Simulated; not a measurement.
# Ba2Fe4S6, PBE: a self-consistent calculation at fixed positions

Program: an electronic-structure code (development build), plane waves with its own PAW datasets. The cell is strained, with displaced atoms. It was generated, and needn't be a real material.

## Input

Lengths are in Å, energies in eV and positions fractional. Keys for the starting density, mixing and convergence are left out.

```yaml
crystal:
  lattice:
    - [4.477727, 5.778751, -0.019531]
    - [4.465508, -5.769185, 0.025397]
    - [-0.00353, 0.021169, -5.419958]
  atoms:
    - { symbol: Ba, position: [0.653573, 0.290434, 0.748351] }
    - { symbol: Ba, position: [0.299492, 0.674599, 0.242378] }
    - { symbol: Fe, position: [0.840571, 0.851849, 0.997606] }
    - { symbol: Fe, position: [0.157586, 0.154128, 0.497769] }
    - { symbol: Fe, position: [0.155582, 0.156691, 0.986713] }
    - { symbol: Fe, position: [0.827296, 0.838724, 0.486486] }
    - { symbol: S, position: [0.598482, 0.819874, 0.766349] }
    - { symbol: S, position: [0.433491, 0.181753, 0.244336] }
    - { symbol: S, position: [0.826985, 0.588488, 0.246882] }
    - { symbol: S, position: [0.168048, 0.423986, 0.772699] }
    - { symbol: S, position: [0.111127, 0.898779, 0.745647] }
    - { symbol: S, position: [0.872935, 0.114574, 0.246931] }
kpoints:
  mp_grid: { grid: [3, 3, 4], shift: [0.5, 0.5, 0.5] }
magnetization:
  spin_polarized: false
scf:
  occupations: { method: fermi_dirac }
  lower_state_search: "off"
hamiltonian:
  pseudopotentials: { kind: paw }
  xc: pbe
basis:
  ecutwfc: 420
```

## Result

- Free energy: -35242.7573 eV per cell, -2936.8964 eV per atom (its zero depends on the PAW datasets)
- Energy extrapolated to zero smearing: -35242.5517 eV per cell
- Valence electrons: 120
- k-points at the start of the run: 18
- Spin: not polarised

Electrons near each atom are the smooth valence density's integral over a sphere (radii in Å: Ba 1.40, Fe 1.40, S 1.32). The spheres may overlap, only waves up to 11 Å⁻¹ are summed, and the values aren't ionic charges.

| Atom | Electrons |
|---|---|
| Ba 1 | 7.30 |
| Ba 2 | 7.29 |
| Fe 3 | 15.96 |
| Fe 4 | 15.64 |
| Fe 5 | 15.78 |
| Fe 6 | 15.83 |
| S 7 | 5.44 |
| S 8 | 5.27 |
| S 9 | 5.32 |
| S 10 | 5.30 |
| S 11 | 5.45 |
| S 12 | 5.35 |

Long-wave Fourier components of the smooth valence density, as its integral over the cell times exp(-iG·r), in electrons:

| h k l | d, Å | Re | Im |
|---|---|---|---|
| 1 0 0 | 7.078 | 28.2 | 1.25 |
| 0 1 0 | 7.063 | 31.3 | -0.76 |
| 1 -1 0 | 5.774 | 50.4 | 1.51 |
| 0 0 1 | 5.420 | 1.65 | -0.08 |
| 1 1 0 | 4.472 | -16.6 | 3.25 |
| 0 1 -1 | 4.312 | -3.26 | -1.74 |
| 1 0 1 | 4.311 | 1.26 | -1.37 |
| 1 0 -1 | 4.295 | 0.46 | -0.28 |
| 0 1 1 | 4.288 | 3.70 | 0.78 |
| 1 -1 1 | 3.967 | -0.35 | 2.74 |
| 1 -1 -1 | 3.936 | 0.15 | 0.22 |
| 2 0 0 | 3.539 | -26.7 | -3.71 |
| 2 -1 0 | 3.538 | 31.2 | 3.72 |
| 1 -2 0 | 3.533 | 37.1 | -0.92 |

This state isn't known to be the ground state.
